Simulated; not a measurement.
# O3Sn2Cs2, a composed functional: a self-consistent calculation at fixed positions

Program: an electronic-structure code (development build), plane waves with its own PAW datasets. The cell is a known structure type with other elements put in, then strained and with its atoms displaced. It was generated, and needn't be a real material.

## Input

Lengths are in Å, energies in eV and positions fractional. Keys for the starting density, mixing and convergence are left out.

```yaml
crystal:
  lattice:
    - [3.034645, 5.283678, 0.042984]
    - [-3.092229, 5.316924, 0.042668]
    - [0.019456, -3.49263, 5.082854]
  atoms:
    - { symbol: O, position: [0.965879, 0.97884, 0.51993] }
    - { symbol: O, position: [0.467301, 0.972469, 0.495058] }
    - { symbol: O, position: [0.978956, 0.534716, 0.529587] }
    - { symbol: Sn, position: [0.249198, 0.269252, 0.69402] }
    - { symbol: Sn, position: [0.759977, 0.800358, 0.305624] }
    - { symbol: Cs, position: [0.964778, 0.009763, 0.968255] }
    - { symbol: Cs, position: [0.470455, 0.487165, 0.516207] }
kpoints:
  mp_grid: { grid: [2, 2, 2], shift: [0, 0, 0] }
magnetization:
  spin_polarized: false
scf:
  occupations: { method: fermi_dirac, width: 0.1485 }
hamiltonian:
  pseudopotentials: { kind: paw }
  xc:
    exchange: pbe
    correlation: pbe
    exx: { coeff: 0.443, omega: 0.124 }
basis:
  ecutwfc: 420
```

## Result

The hybrid ran on the mesh above. Its free energy and density were then corrected to a 4×4×4 mesh, by adding the change that a PBE run showed between the two meshes.

- Free energy: -25122.8977 eV per cell, -3588.9854 eV per atom (its zero depends on the PAW datasets)
- Valence electrons: 64
- k-points at the start of the run: 8
- Spin: not polarised

Electrons near each atom are the smooth valence density's integral over a sphere (radii in Å: O 0.95, Sn 1.40, Cs 1.40). The spheres may overlap, only waves up to 11 Å⁻¹ are summed, and the values aren't ionic charges.

| Atom | Electrons |
|---|---|
| O 1 | 5.93 |
| O 2 | 5.80 |
| O 3 | 5.79 |
| Sn 4 | 12.64 |
| Sn 5 | 13.06 |
| Cs 6 | 6.74 |
| Cs 7 | 6.74 |

Long-wave Fourier components of the smooth valence density, as the integral over the cell of the density times exp(-iG·r), in electrons:

| h k l | d, Å | Re | Im |
|---|---|---|---|
| 0 0 1 | 5.111 | -24.2 | 3.33 |
| 0 1 0 | 5.046 | 7.68 | 1.72 |
| 1 0 0 | 5.005 | 6.18 | 1.02 |
| 1 1 -1 | 4.984 | 10.8 | -3.55 |
| 1 1 0 | 4.393 | -15.2 | 7.50 |
| 0 1 -1 | 4.360 | -14.9 | 1.66 |
| 1 0 -1 | 4.332 | -14.7 | -0.42 |
| 0 1 1 | 3.123 | 16.2 | -5.72 |
| 1 0 1 | 3.114 | 16.8 | 2.11 |
| 1 1 -2 | 3.082 | 14.5 | -2.86 |
| 1 2 -1 | 3.075 | 16.3 | -6.22 |
| 1 -1 0 | 3.063 | 18.0 | 2.96 |
| 2 1 -1 | 3.046 | 18.3 | -6.63 |
| 1 1 1 | 2.673 | 9.67 | -1.71 |

This state isn't known to be the ground state.
